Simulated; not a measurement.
# NGeCa3, r2SCAN: a self-consistent calculation at fixed positions

Program: an electronic-structure code (development build), plane waves with its own PAW datasets. The cell is a known structure type with other elements put in, at an estimated volume. It was generated, and needn't be a real material.

## Input

Lengths are in Å, energies in eV and positions fractional. Keys for the starting density, mixing and convergence are left out.

```yaml
crystal:
  lattice:
    - [4.782865, 0.0, 0.0]
    - [0.0, 4.782865, 0.0]
    - [0.0, 0.0, 4.782865]
  atoms:
    - { symbol: "N", position: [0.0, 0.0, 0.0] }
    - { symbol: Ge, position: [0.5, 0.5, 0.5] }
    - { symbol: Ca, position: [0.0, 0.5, 0.5] }
    - { symbol: Ca, position: [0.5, 0.0, 0.5] }
    - { symbol: Ca, position: [0.5, 0.5, 0.0] }
kpoints:
  mp_grid: { grid: [4, 4, 4], shift: [0.0, 0.0, 0.0] }
magnetization:
  spin_polarized: false
scf:
  occupations: { method: gaussian, width: 0.2901 }
  lower_state_search: "off"
hamiltonian:
  pseudopotentials: { kind: paw }
  xc: r2scan
basis:
  ecutwfc: 500
```

## Result

- Free energy: -10146.7745 eV per cell, -2029.3549 eV per atom (its zero depends on the PAW datasets)
- Energy extrapolated to zero smearing: -10146.7208 eV per cell
- Valence electrons: 49
- k-points at the start of the run: 10
- Spin: not polarised

Electrons near each atom are the smooth valence density's integral over a sphere (radii in Å: N 1.02, Ge 1.40, Ca 1.40). The spheres may overlap, only waves up to 11 Å⁻¹ are summed, and the values aren't ionic charges.

| Atom | Electrons |
|---|---|
| N 1 | 4.32 |
| Ge 2 | 14.02 |
| Ca 3 | 8.80 |
| Ca 4 | 8.80 |
| Ca 5 | 8.80 |

Long-wave Fourier components of the smooth valence density, as its integral over the cell times exp(-iG·r), in electrons:

| h k l | d, Å | Re | Im |
|---|---|---|---|
| 0 0 1 | 4.783 | -15.2 | 0.00 |
| 0 1 0 | 4.783 | -15.2 | 0.00 |
| 1 0 0 | 4.783 | -15.2 | 0.00 |
| 0 1 1 | 3.382 | 8.31 | 0.00 |
| 0 1 -1 | 3.382 | 8.31 | 0.00 |
| 1 0 1 | 3.382 | 8.31 | 0.00 |
| 1 0 -1 | 3.382 | 8.31 | 0.00 |
| 1 1 0 | 3.382 | 8.31 | 0.00 |
| 1 -1 0 | 3.382 | 8.31 | 0.00 |
| 1 1 1 | 2.761 | 9.55 | 0.00 |
| 1 1 -1 | 2.761 | 9.55 | 0.00 |
| 1 -1 1 | 2.761 | 9.55 | 0.00 |
| 1 -1 -1 | 2.761 | 9.55 | 0.00 |
| 0 0 2 | 2.391 | 24.5 | 0.00 |

This state isn't known to be the ground state.
